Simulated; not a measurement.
# CH4, PBE: a self-consistent calculation at fixed positions

Program: an electronic-structure code (development build), plane waves with its own PAW datasets. The system is an isolated atom, molecule or cluster in a periodic box.

## Input

Lengths are in Å, energies in eV and positions fractional. Keys for the starting density, mixing and convergence are left out.

```yaml
crystal:
  lattice:
    - [10.382429, 0.0, 0.0]
    - [0.0, 10.332373, 0.0]
    - [0.0, 0.0, 10.370661]
  atoms:
    - { symbol: C, position: [0.488870482, 0.513784129, 0.475436936] }
    - { symbol: H, position: [0.461614135, 0.576988506, 0.421449727] }
    - { symbol: H, position: [0.420972052, 0.423011494, 0.465614576] }
    - { symbol: H, position: [0.579027948, 0.468966836, 0.450187428] }
    - { symbol: H, position: [0.497682872, 0.537406669, 0.578550273] }
kpoints:
  mp_grid: { grid: [1, 1, 1], shift: [0.0, 0.0, 0.0] }
magnetization:
  spin_polarized: false
scf:
  occupations: { method: fermi_dirac }
  lower_state_search: "off"
hamiltonian:
  pseudopotentials: { kind: paw }
  xc: pbe
basis:
  ecutwfc: 420
```

## Result

- Free energy: -314.6921 eV per cell, -62.9384 eV per atom (its zero depends on the PAW datasets)
- Energy extrapolated to zero smearing: -314.6921 eV per cell
- Valence electrons: 8
- k-points at the start of the run: 1
- Spin: not polarised

Electrons near each atom are the smooth valence density's integral over a sphere (radii in Å: C 1.06, H 0.66). The spheres may overlap, only waves up to 11 Å⁻¹ are summed, and the values aren't ionic charges.

| Atom | Electrons |
|---|---|
| C 1 | 4.73 |
| H 2 | 1.14 |
| H 3 | 0.78 |
| H 4 | 0.89 |
| H 5 | 0.86 |

Long-wave Fourier components of the smooth valence density, as its integral over the cell times exp(-iG·r), in electrons:

| h k l | d, Å | Re | Im |
|---|---|---|---|
| 1 0 0 | 10.382 | -7.41 | -0.52 |
| 0 0 1 | 10.371 | -7.35 | -1.09 |
| 0 1 0 | 10.332 | -7.41 | 0.37 |
| 1 0 1 | 7.337 | 6.73 | 1.46 |
| 1 0 -1 | 7.337 | 6.90 | -0.50 |
| 1 1 0 | 7.324 | 6.88 | 0.02 |
| 1 -1 0 | 7.324 | 6.88 | 0.84 |
| 0 1 1 | 7.320 | 6.82 | 0.68 |
| 0 1 -1 | 7.320 | 6.81 | -1.29 |
| 1 1 1 | 5.982 | -6.26 | -0.97 |
| 1 1 -1 | 5.982 | -6.37 | 0.85 |
| 1 -1 1 | 5.982 | -6.26 | -1.61 |
| 1 -1 -1 | 5.982 | -6.42 | 0.12 |
| 2 0 0 | 5.191 | 5.92 | 0.89 |

This state isn't known to be the ground state.
